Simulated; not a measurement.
# CdN3O6Cs, PBE: a self-consistent calculation at fixed positions

Program: an electronic-structure code (development build), plane waves with its own PAW datasets. The cell is a known structure type with other elements put in, then strained and with its atoms displaced. It was generated, and needn't be a real material.

## Input

Lengths are in Å, energies in eV and positions fractional. Keys for the starting density, mixing and convergence are left out.

```yaml
crystal:
  lattice:
    - [3.797491, 2.133227, 3.069149]
    - [-3.774246, 2.155953, 3.024088]
    - [0.031304, -4.317769, 3.067063]
  atoms:
    - { symbol: Cd, position: [0.003637, 0.011547, 0.999765] }
    - { symbol: "N", position: [0.042868, 0.066962, 0.470929] }
    - { symbol: "N", position: [0.451301, 0.007294, 0.073737] }
    - { symbol: "N", position: [0.063961, 0.464438, 0.033234] }
    - { symbol: O, position: [0.859913, 0.049993, 0.58611] }
    - { symbol: O, position: [0.585436, 0.844325, 0.066837] }
    - { symbol: O, position: [0.075424, 0.605671, 0.846022] }
    - { symbol: O, position: [0.247811, 0.068004, 0.581757] }
    - { symbol: O, position: [0.576979, 0.199442, 0.069053] }
    - { symbol: O, position: [0.077941, 0.561083, 0.240205] }
    - { symbol: Cs, position: [0.524189, 0.564977, 0.563824] }
kpoints:
  mp_grid: { grid: [4, 4, 4], shift: [0.5, 0.5, 0.0] }
magnetization:
  spin_polarized: false
scf:
  occupations: { method: fermi_dirac }
  lower_state_search: "off"
hamiltonian:
  pseudopotentials: { kind: paw }
  xc: pbe
basis:
  ecutwfc: 420
```

## Result

- Free energy: -18472.1250 eV per cell, -1679.2841 eV per atom (its zero depends on the PAW datasets)
- Energy extrapolated to zero smearing: -18472.1250 eV per cell
- Valence electrons: 80
- k-points at the start of the run: 32
- Spin: not polarised

Electrons near each atom are the smooth valence density's integral over a sphere (radii in Å: Cd 1.40, N 1.02, O 0.95, Cs 1.40). The spheres may overlap, only waves up to 11 Å⁻¹ are summed, and the values aren't ionic charges.

| Atom | Electrons |
|---|---|
| Cd 1 | 18.66 |
| N 2 | 6.50 |
| N 3 | 6.74 |
| N 4 | 6.22 |
| O 5 | 6.22 |
| O 6 | 6.30 |
| O 7 | 6.00 |
| O 8 | 5.99 |
| O 9 | 6.09 |
| O 10 | 6.04 |
| Cs 11 | 6.73 |

Long-wave Fourier components of the smooth valence density, as its integral over the cell times exp(-iG·r), in electrons:

| h k l | d, Å | Re | Im |
|---|---|---|---|
| 1 0 0 | 5.327 | 18.8 | -4.59 |
| 0 0 1 | 5.296 | 19.3 | -1.20 |
| 0 1 0 | 5.294 | 21.1 | -1.01 |
| 1 -1 0 | 3.786 | 7.22 | 4.44 |
| 1 0 1 | 3.777 | 8.95 | 4.56 |
| 0 1 -1 | 3.754 | 9.41 | 1.05 |
| 1 0 -1 | 3.735 | 7.38 | -1.38 |
| 0 1 1 | 3.735 | 8.51 | 3.21 |
| 1 1 0 | 3.726 | 7.92 | 2.60 |
| 1 -1 1 | 3.097 | -4.95 | 7.49 |
| 1 -1 -1 | 3.063 | -7.22 | -5.28 |
| 1 1 1 | 3.053 | -0.82 | 14.1 |
| 1 1 -1 | 3.041 | -4.42 | 1.87 |
| 2 0 0 | 2.664 | 25.0 | -12.7 |

This state isn't known to be the ground state.
